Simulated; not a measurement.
# Zn3NbS4, PBE: a self-consistent calculation at fixed positions

Program: an electronic-structure code (development build), plane waves with its own PAW datasets. The cell is a known structure type with other elements put in, at an estimated volume. It was generated, and needn't be a real material.

## Input

Lengths are in Å, energies in eV and positions fractional. Keys for the starting density, mixing and convergence are left out.

```yaml
crystal:
  lattice:
    - [5.44914, 0.0, 0.0]
    - [0.0, 5.44914, 0.0]
    - [0.0, 0.0, 5.44914]
  atoms:
    - { symbol: Zn, position: [0.5, 0.0, 0.0] }
    - { symbol: Zn, position: [0.0, 0.5, 0.0] }
    - { symbol: Zn, position: [0.0, 0.0, 0.5] }
    - { symbol: Nb, position: [0.0, 0.0, 0.0] }
    - { symbol: S, position: [0.2372, 0.2372, 0.2372] }
    - { symbol: S, position: [0.2372, 0.7628, 0.7628] }
    - { symbol: S, position: [0.7628, 0.7628, 0.2372] }
    - { symbol: S, position: [0.7628, 0.2372, 0.7628] }
kpoints:
  mp_grid: { grid: [4, 4, 4], shift: [0.5, 0.5, 0.5] }
magnetization:
  spin_polarized: false
scf:
  occupations: { method: fermi_dirac }
  lower_state_search: "off"
hamiltonian:
  pseudopotentials: { kind: paw }
  xc: pbe
basis:
  ecutwfc: 420
```

## Result

- Free energy: -18118.3440 eV per cell, -2264.7930 eV per atom (its zero depends on the PAW datasets)
- Energy extrapolated to zero smearing: -18118.2020 eV per cell
- Valence electrons: 73
- k-points at the start of the run: 4
- Spin: not polarised

Electrons near each atom are the smooth valence density's integral over a sphere (radii in Å: Zn 1.40, Nb 1.40, S 1.32). The spheres may overlap, only waves up to 11 Å⁻¹ are summed, and the values aren't ionic charges.

| Atom | Electrons |
|---|---|
| Zn 1 | 11.72 |
| Zn 2 | 11.72 |
| Zn 3 | 11.72 |
| Nb 4 | 12.32 |
| S 5 | 5.61 |
| S 6 | 5.61 |
| S 7 | 5.61 |
| S 8 | 5.61 |

Long-wave Fourier components of the smooth valence density, as its integral over the cell times exp(-iG·r), in electrons:

| h k l | d, Å | Re | Im |
|---|---|---|---|
| 0 0 1 | 5.449 | 22.4 | 0.00 |
| 0 1 0 | 5.449 | 22.4 | 0.00 |
| 1 0 0 | 5.449 | 22.4 | 0.00 |
| 0 1 1 | 3.853 | -0.63 | 0.00 |
| 0 1 -1 | 3.853 | -0.63 | 0.00 |
| 1 0 1 | 3.853 | -0.63 | 0.00 |
| 1 0 -1 | 3.853 | -0.63 | 0.00 |
| 1 1 0 | 3.853 | -0.63 | 0.00 |
| 1 -1 0 | 3.853 | -0.63 | 0.00 |
| 1 1 1 | 3.146 | -18.6 | 11.2 |
| 1 1 -1 | 3.146 | -18.6 | -11.2 |
| 1 -1 1 | 3.146 | -18.6 | -11.2 |
| 1 -1 -1 | 3.146 | -18.6 | 11.2 |
| 0 0 2 | 2.725 | 21.5 | 0.00 |

This state isn't known to be the ground state.
